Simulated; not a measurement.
# SnLiMgPd, a composed functional: a self-consistent calculation at fixed positions

Program: an electronic-structure code (development build), plane waves with its own PAW datasets. The cell matches entry 7221473 of the Crystallography Open Database, at 0.992 times its volume per atom.

## Input

Lengths are in Å, energies in eV and positions fractional. Keys for the starting density, mixing and convergence are left out.

```yaml
crystal:
  lattice:
    - [0.0, 3.2012202, 3.2012202]
    - [3.2012202, 0.0, 3.2012202]
    - [3.2012202, 3.2012202, 0.0]
  atoms:
    - { symbol: Sn, position: [0.0, 0.0, 0.0] }
    - { symbol: Li, position: [0.75, 0.75, 0.75] }
    - { symbol: Mg, position: [0.5, 0.5, 0.5] }
    - { symbol: Pd, position: [0.25, 0.25, 0.25] }
kpoints:
  mp_grid: { grid: [5, 5, 5], shift: [0.0, 0.0, 0.0] }
magnetization:
  spin_polarized: false
scf:
  occupations: { method: fermi_dirac, width: 0.0668 }
  lower_state_search: "off"
hamiltonian:
  pseudopotentials: { kind: paw }
  xc:
    exchange: { pbe: { weight: 1.0, kappa: 0.821, mu: 0.2083 } }
    correlation: lyp
basis:
  ecutwfc: 420
```

## Result

- Free energy: -15102.7866 eV per cell, -3775.6967 eV per atom (its zero depends on the PAW datasets)
- Energy extrapolated to zero smearing: -15102.7803 eV per cell
- Valence electrons: 45
- k-points at the start of the run: 10
- Spin: not polarised

Electrons near each atom are the smooth valence density's integral over a sphere (radii in Å: Sn 1.40, Li 1.40, Mg 1.40, Pd 1.40). The spheres may overlap, only waves up to 11 Å⁻¹ are summed, and the values aren't ionic charges.

| Atom | Electrons |
|---|---|
| Sn 1 | 12.43 |
| Li 2 | 2.89 |
| Mg 3 | 9.06 |
| Pd 4 | 17.44 |

Long-wave Fourier components of the smooth valence density, as its integral over the cell times exp(-iG·r), in electrons:

| h k l | d, Å | Re | Im |
|---|---|---|---|
| 0 0 1 | 3.696 | 1.85 | -11.4 |
| 0 1 0 | 3.696 | 1.85 | -11.4 |
| 1 0 0 | 3.696 | 1.85 | -11.4 |
| 1 1 1 | 3.696 | 1.85 | 11.4 |
| 0 1 1 | 3.201 | 1.73 | 0.00 |
| 1 0 1 | 3.201 | 1.73 | 0.00 |
| 1 1 0 | 3.201 | 1.73 | 0.00 |
| 0 1 -1 | 2.264 | 22.5 | 0.00 |
| 1 0 -1 | 2.264 | 22.5 | 0.00 |
| 1 1 2 | 2.264 | 22.5 | 0.00 |
| 1 2 1 | 2.264 | 22.5 | 0.00 |
| 1 -1 0 | 2.264 | 22.5 | 0.00 |
| 2 1 1 | 2.264 | 22.5 | 0.00 |
| 0 1 2 | 1.930 | -0.68 | 5.48 |

This state isn't known to be the ground state.
